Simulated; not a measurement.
# Re, B3LYP: a self-consistent calculation at fixed positions

Program: an electronic-structure code (development build), plane waves with its own PAW datasets. The system is an isolated atom, molecule or cluster in a periodic box.

## Input

Lengths are in Å, energies in eV and positions fractional. Keys for the starting density, mixing and convergence are left out.

```yaml
crystal:
  lattice:
    - [11.44447, 0.0, 0.0]
    - [0.0, 11.309403, 0.0]
    - [0.0, 0.0, 11.12614]
  atoms:
    - { symbol: Re, position: [0.5, 0.5, 0.5], spin: 5.0 }
kpoints:
  mp_grid: { grid: [1, 1, 1], shift: [0, 0, 0] }
magnetization:
  spin_polarized: true
scf:
  occupations: { method: fermi_dirac }
hamiltonian:
  pseudopotentials: { kind: paw }
  xc: b3lyp
basis:
  ecutwfc: 420
```

## Result

- Free energy: -10874.4412 eV per cell, -10874.4412 eV per atom (its zero depends on the PAW datasets)
- Energy extrapolated to zero smearing: -10874.4412 eV per cell
- Valence electrons: 15
- k-points at the start of the run: 1
- Spin: collinear
- Total spin moment of the cell: about 5.0 μB

Electrons near each atom are the smooth valence density's integral over a sphere (radii in Å: Re 1.40). The spheres may overlap, only waves up to 11 Å⁻¹ are summed, and the values aren't ionic charges. The spin moments are the program's own, from other spheres that don't overlap.

| Atom | Electrons | Spin moment, μB |
|---|---|---|
| Re 1 | 12.92 | 5.00 |

Long-wave Fourier components of the smooth valence density, as its integral over the cell times exp(-iG·r), in electrons:

| h k l | d, Å | Re | Im |
|---|---|---|---|
| 1 0 0 | 11.444 | -14.2 | 0.00 |
| 0 1 0 | 11.309 | -14.2 | 0.00 |
| 0 0 1 | 11.126 | -14.2 | 0.00 |
| 1 1 0 | 8.044 | 13.5 | 0.00 |
| 1 -1 0 | 8.044 | 13.5 | 0.00 |
| 1 0 1 | 7.978 | 13.5 | 0.00 |
| 1 0 -1 | 7.978 | 13.5 | 0.00 |
| 0 1 1 | 7.931 | 13.5 | 0.00 |
| 0 1 -1 | 7.931 | 13.5 | 0.00 |
| 1 1 1 | 6.519 | -12.9 | 0.00 |
| 1 1 -1 | 6.519 | -12.9 | 0.00 |
| 1 -1 1 | 6.519 | -12.9 | 0.00 |
| 1 -1 -1 | 6.519 | -12.9 | 0.00 |
| 2 0 0 | 5.722 | 12.4 | 0.00 |

This state isn't known to be the ground state.
